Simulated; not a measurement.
# AgMgAs, r2SCAN: a self-consistent calculation at fixed positions

Program: an electronic-structure code (development build), plane waves with its own PAW datasets. The cell is strained, with displaced atoms. It was generated, and needn't be a real material.

## Input

Lengths are in Å, energies in eV and positions fractional. Keys for the starting density, mixing and convergence are left out.

```yaml
crystal:
  lattice:
    - [-0.004594, 3.092497, 3.093015]
    - [3.078944, 0.000276, 3.088145]
    - [3.076631, 3.085313, 0.002589]
  atoms:
    - { symbol: Ag, position: [0.272953, 0.214779, 0.214091] }
    - { symbol: Mg, position: [0.995528, 0.02577, 0.997454] }
    - { symbol: As, position: [0.562066, 0.454669, 0.496503] }
kpoints:
  mp_grid: { grid: [5, 5, 5], shift: [0.0, 0.5, 0.5] }
magnetization:
  spin_polarized: false
scf:
  occupations: { method: fermi_dirac }
  lower_state_search: "off"
hamiltonian:
  pseudopotentials: { kind: paw }
  xc: r2scan
basis:
  ecutwfc: 500
```

## Result

- Free energy: -14395.4797 eV per cell, -4798.4932 eV per atom (its zero depends on the PAW datasets)
- Energy extrapolated to zero smearing: -14395.4777 eV per cell
- Valence electrons: 44
- k-points at the start of the run: 63
- Spin: not polarised

Electrons near each atom are the smooth valence density's integral over a sphere (radii in Å: Ag 1.40, Mg 1.40, As 1.40). The spheres may overlap, only waves up to 11 Å⁻¹ are summed, and the values aren't ionic charges.

| Atom | Electrons |
|---|---|
| Ag 1 | 18.36 |
| Mg 2 | 8.99 |
| As 3 | 14.18 |

Long-wave Fourier components of the smooth valence density, as the integral over the cell of the density times exp(-iG·r), in electrons:

| h k l | d, Å | Re | Im |
|---|---|---|---|
| 1 0 0 | 3.570 | -4.84 | -9.45 |
| 1 1 1 | 3.563 | -7.86 | 13.5 |
| 0 1 0 | 3.562 | -0.16 | -18.1 |
| 0 0 1 | 3.559 | -0.47 | -13.9 |
| 1 1 0 | 3.089 | 4.43 | -3.04 |
| 1 0 1 | 3.089 | 3.86 | -4.43 |
| 0 1 1 | 3.080 | 5.22 | -3.55 |
| 2 1 1 | 2.187 | 22.1 | -2.55 |
| 1 -1 0 | 2.183 | 20.7 | -6.99 |
| 1 0 -1 | 2.182 | 21.8 | -6.38 |
| 0 1 -1 | 2.182 | 22.8 | 0.87 |
| 1 2 1 | 2.180 | 21.4 | 4.53 |
| 1 1 2 | 2.179 | 21.7 | 3.62 |
| 2 0 1 | 1.865 | 1.13 | 12.4 |

This state isn't known to be the ground state.
